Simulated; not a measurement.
# Li3BrO, Hartree-Fock: a self-consistent calculation at fixed positions

Program: an electronic-structure code (development build), plane waves with its own PAW datasets. The cell is strained, with displaced atoms. It was generated, and needn't be a real material.

## Input

Lengths are in Å, energies in eV and positions fractional. Keys for the starting density, mixing and convergence are left out.

```yaml
crystal:
  lattice:
    - [4.138126, 0.082361, -0.081172]
    - [0.082361, 4.027352, 0.04965]
    - [-0.081172, 0.04965, 3.935387]
  atoms:
    - { symbol: Li, position: [0.54751, 0.014766, 0.021109] }
    - { symbol: Li, position: [0.005284, 0.521745, 0.040806] }
    - { symbol: Li, position: [0.003762, 0.020141, 0.560272] }
    - { symbol: Br, position: [0.496037, 0.481269, 0.51779] }
    - { symbol: O, position: [0.015385, 0.973638, 0.042972] }
kpoints:
  mp_grid: { grid: [3, 3, 3], shift: [0, 0, 0] }
magnetization:
  spin_polarized: false
scf:
  occupations: { method: fermi_dirac, width: 0.0107 }
hamiltonian:
  pseudopotentials: { kind: paw }
  xc: hf
basis:
  ecutwfc: 420
```

## Result

The hybrid ran on the mesh above. Its free energy and density were then corrected to a 4×5×5 mesh, by adding the change that a PBE run showed between the two meshes.

- Free energy: -3918.9965 eV per cell, -783.7993 eV per atom (its zero depends on the PAW datasets)
- Valence electrons: 22
- k-points at the start of the run: 14
- Spin: not polarised

Electrons near each atom are the smooth valence density's integral over a sphere (radii in Å: Li 1.40, Br 1.40, O 0.95). The spheres may overlap, only waves up to 11 Å⁻¹ are summed, and the values aren't ionic charges.

| Atom | Electrons |
|---|---|
| Li 1 | 2.99 |
| Li 2 | 3.22 |
| Li 3 | 3.15 |
| Br 4 | 6.22 |
| O 5 | 5.79 |

Long-wave Fourier components of the smooth valence density, as its integral over the cell times exp(-iG·r), in electrons:

| h k l | d, Å | Re | Im |
|---|---|---|---|
| 1 0 0 | 4.133 | 3.31 | -0.14 |
| 0 1 0 | 4.024 | 3.24 | 0.21 |
| 0 0 1 | 3.932 | 3.22 | -1.02 |
| 1 1 0 | 2.944 | 5.82 | 1.49 |
| 1 0 -1 | 2.909 | 5.61 | 1.25 |
| 0 1 1 | 2.850 | 5.71 | 0.72 |
| 1 -1 0 | 2.826 | 5.22 | -1.06 |
| 1 0 1 | 2.792 | 5.16 | -0.89 |
| 0 1 -1 | 2.776 | 4.76 | 1.88 |
| 1 1 -1 | 2.368 | -2.79 | 0.78 |
| 1 -1 -1 | 2.347 | -2.40 | -1.22 |
| 1 1 1 | 2.345 | -2.17 | 1.57 |
| 1 -1 1 | 2.246 | -2.85 | -0.31 |
| 2 0 0 | 2.067 | 8.30 | -1.58 |

This state isn't known to be the ground state.
